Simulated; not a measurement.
# Co2VGa, PBE: a self-consistent calculation at fixed positions

Program: an electronic-structure code (development build), plane waves with its own PAW datasets. The cell is strained, with displaced atoms. It was generated, and needn't be a real material.

## Input

Lengths are in Å, energies in eV and positions fractional. Keys for the starting density, mixing and convergence are left out.

```yaml
crystal:
  lattice:
    - [-0.031893, 2.822802, 2.860852]
    - [2.89367, -0.010734, 2.839693]
    - [2.915263, 2.823236, -0.032327]
  atoms:
    - { symbol: Co, position: [0.267308, 0.244249, 0.248358] }
    - { symbol: Co, position: [0.746346, 0.762929, 0.741774] }
    - { symbol: V, position: [0.507792, 0.52036, 0.489487] }
    - { symbol: Ga, position: [0.985265, 0.013895, 0.003958] }
kpoints:
  mp_grid: { grid: [5, 5, 5], shift: [0.0, 0.5, 0.0] }
magnetization:
  spin_polarized: false
scf:
  occupations: { method: fermi_dirac }
  lower_state_search: "off"
hamiltonian:
  pseudopotentials: { kind: paw }
  xc: pbe
basis:
  ecutwfc: 420
```

## Result

- Free energy: -16948.7787 eV per cell, -4237.1947 eV per atom (its zero depends on the PAW datasets)
- Energy extrapolated to zero smearing: -16948.6801 eV per cell
- Valence electrons: 60
- k-points at the start of the run: 63
- Spin: not polarised

Electrons near each atom are the smooth valence density's integral over a sphere (radii in Å: Co 1.39, V 1.40, Ga 1.40). The spheres may overlap, only waves up to 11 Å⁻¹ are summed, and the values aren't ionic charges.

| Atom | Electrons |
|---|---|
| Co 1 | 17.01 |
| Co 2 | 17.01 |
| V 3 | 12.46 |
| Ga 4 | 12.58 |

Long-wave Fourier components of the smooth valence density, as the integral over the cell of the density times exp(-iG·r), in electrons:

| h k l | d, Å | Re | Im |
|---|---|---|---|
| 0 0 1 | 3.336 | 0.12 | -0.85 |
| 1 0 0 | 3.335 | -1.13 | 1.41 |
| 0 1 0 | 3.303 | 2.27 | 0.27 |
| 1 1 1 | 3.287 | 1.47 | 0.78 |
| 0 1 1 | 2.920 | -7.84 | -1.74 |
| 1 1 0 | 2.866 | -7.83 | 0.24 |
| 1 0 1 | 2.828 | -7.66 | 1.03 |
| 1 0 -1 | 2.065 | 32.4 | -1.29 |
| 1 -1 0 | 2.035 | 31.8 | 1.31 |
| 1 1 2 | 2.028 | 32.0 | -0.63 |
| 1 2 1 | 2.027 | 31.8 | -3.19 |
| 0 1 -1 | 2.017 | 31.7 | -2.55 |
| 2 1 1 | 2.009 | 31.5 | -1.87 |
| 1 -1 -1 | 1.763 | 3.05 | 1.11 |

This state isn't known to be the ground state. Spin polarisation was switched off, and a magnetic state may lie much lower.
